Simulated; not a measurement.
# CH3, PBE: a self-consistent calculation at fixed positions

Program: an electronic-structure code (development build), plane waves with its own PAW datasets. The system is an isolated atom, molecule or cluster in a periodic box.

## Input

Lengths are in Å, energies in eV and positions fractional. Keys for the starting density, mixing and convergence are left out.

```yaml
crystal:
  lattice:
    - [10.180595, 0.0, 0.0]
    - [0.0, 10.617469, 0.0]
    - [0.0, 0.0, 10.586368]
  atoms:
    - { symbol: C, position: [0.479122398, 0.476047224, 0.486301639], spin: 1.0 }
    - { symbol: H, position: [0.456763488, 0.429132864, 0.568819831] }
    - { symbol: H, position: [0.515918855, 0.570867136, 0.515985486] }
    - { symbol: H, position: [0.543236512, 0.436516757, 0.431180169] }
kpoints:
  mp_grid: { grid: [1, 1, 1], shift: [0.0, 0.0, 0.0] }
magnetization:
  spin_polarized: true
scf:
  occupations: { method: fermi_dirac, width: 0.0904 }
hamiltonian:
  pseudopotentials: { kind: paw }
  xc: pbe
basis:
  ecutwfc: 420
```

## Result

- Free energy: -296.6623 eV per cell, -74.1656 eV per atom (its zero depends on the PAW datasets)
- Energy extrapolated to zero smearing: -296.6623 eV per cell
- Valence electrons: 7
- k-points at the start of the run: 1
- Spin: collinear
- Total spin moment of the cell: about 1.0 μB

Electrons near each atom are the smooth valence density's integral over a sphere (radii in Å: C 1.06, H 0.66). The spheres may overlap, only waves up to 11 Å⁻¹ are summed, and the values aren't ionic charges. The spin moments are the program's own, from other spheres that don't overlap.

| Atom | Electrons | Spin moment, μB |
|---|---|---|
| C 1 | 4.35 | 0.13 |
| H 2 | 0.95 | 0.00 |
| H 3 | 0.84 | 0.00 |
| H 4 | 1.03 | 0.00 |

Long-wave Fourier components of the smooth valence density, as its integral over the cell times exp(-iG·r), in electrons:

| h k l | d, Å | Re | Im |
|---|---|---|---|
| 0 1 0 | 10.617 | -6.42 | -0.94 |
| 0 0 1 | 10.586 | -6.53 | -0.26 |
| 1 0 0 | 10.181 | -6.57 | -0.46 |
| 0 1 1 | 7.497 | 5.93 | 1.10 |
| 0 1 -1 | 7.497 | 6.07 | 0.58 |
| 1 1 0 | 7.348 | 5.92 | 1.29 |
| 1 -1 0 | 7.348 | 6.16 | -0.44 |
| 1 0 1 | 7.338 | 6.26 | 0.67 |
| 1 0 -1 | 7.338 | 6.01 | 0.18 |
| 1 1 1 | 6.037 | -5.58 | -1.49 |
| 1 1 -1 | 6.037 | -5.49 | -0.87 |
| 1 -1 1 | 6.037 | -5.93 | 0.20 |
| 1 -1 -1 | 6.037 | -5.58 | 0.55 |
| 0 2 0 | 5.309 | 4.94 | 1.60 |

This state isn't known to be the ground state.
